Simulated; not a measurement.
# F6AuRb2, r2SCAN: a self-consistent calculation at fixed positions

Program: an electronic-structure code (development build), plane waves with its own PAW datasets. The cell is a known structure type with other elements put in, then strained and with its atoms displaced. It was generated, and needn't be a real material.

## Input

Lengths are in Å, energies in eV and positions fractional. Keys for the starting density, mixing and convergence are left out.

```yaml
crystal:
  lattice:
    - [0.046617, 4.240458, 4.414696]
    - [4.347038, 0.053201, 4.408112]
    - [4.277415, 4.164251, 0.122824]
  atoms:
    - { symbol: F, position: [0.81426, 0.207656, 0.15125] }
    - { symbol: F, position: [0.209876, 0.819665, 0.172872] }
    - { symbol: F, position: [0.175258, 0.757089, 0.822913] }
    - { symbol: F, position: [0.79704, 0.152962, 0.812872] }
    - { symbol: F, position: [0.250553, 0.164266, 0.790975] }
    - { symbol: F, position: [0.724751, 0.808849, 0.267802] }
    - { symbol: Au, position: [0.016997, 0.004805, 0.957941] }
    - { symbol: Rb, position: [0.21413, 0.297464, 0.249859] }
    - { symbol: Rb, position: [0.748151, 0.734934, 0.755013] }
kpoints:
  mp_grid: { grid: [4, 4, 4], shift: [0.0, 0.0, 0.0] }
magnetization:
  spin_polarized: false
scf:
  occupations: { method: fermi_dirac }
  lower_state_search: "off"
hamiltonian:
  pseudopotentials: { kind: paw }
  xc: r2scan
basis:
  ecutwfc: 500
```

## Result

- Free energy: -24569.4526 eV per cell, -2729.9392 eV per atom (its zero depends on the PAW datasets)
- Energy extrapolated to zero smearing: -24569.3872 eV per cell
- Valence electrons: 79
- k-points at the start of the run: 36
- Spin: not polarised

Electrons near each atom are the smooth valence density's integral over a sphere (radii in Å: F 0.96, Au 1.40, Rb 1.40). The spheres may overlap, only waves up to 11 Å⁻¹ are summed, and the values aren't ionic charges.

| Atom | Electrons |
|---|---|
| F 1 | 6.98 |
| F 2 | 6.98 |
| F 3 | 6.98 |
| F 4 | 7.25 |
| F 5 | 6.94 |
| F 6 | 6.72 |
| Au 7 | 22.01 |
| Rb 8 | 7.46 |
| Rb 9 | 7.47 |

Long-wave Fourier components of the smooth valence density, as its integral over the cell times exp(-iG·r), in electrons:

| h k l | d, Å | Re | Im |
|---|---|---|---|
| 1 1 1 | 5.014 | 25.6 | 2.91 |
| 1 0 0 | 4.945 | 24.3 | -1.37 |
| 0 1 0 | 4.931 | 26.8 | 1.21 |
| 0 0 1 | 4.828 | 27.7 | 4.40 |
| 1 1 0 | 4.347 | 14.9 | -1.55 |
| 0 1 1 | 4.288 | 17.2 | 3.27 |
| 1 0 1 | 4.174 | 17.9 | 0.91 |
| 1 2 1 | 3.095 | 12.5 | -1.51 |
| 2 1 1 | 3.058 | 9.91 | 2.59 |
| 1 0 -1 | 3.012 | 12.9 | -6.35 |
| 1 -1 0 | 3.000 | 12.0 | 2.33 |
| 1 1 2 | 2.982 | 13.3 | -1.68 |
| 0 1 -1 | 2.966 | 13.5 | -6.42 |
| 2 2 1 | 2.649 | 1.91 | -1.16 |

This state isn't known to be the ground state.
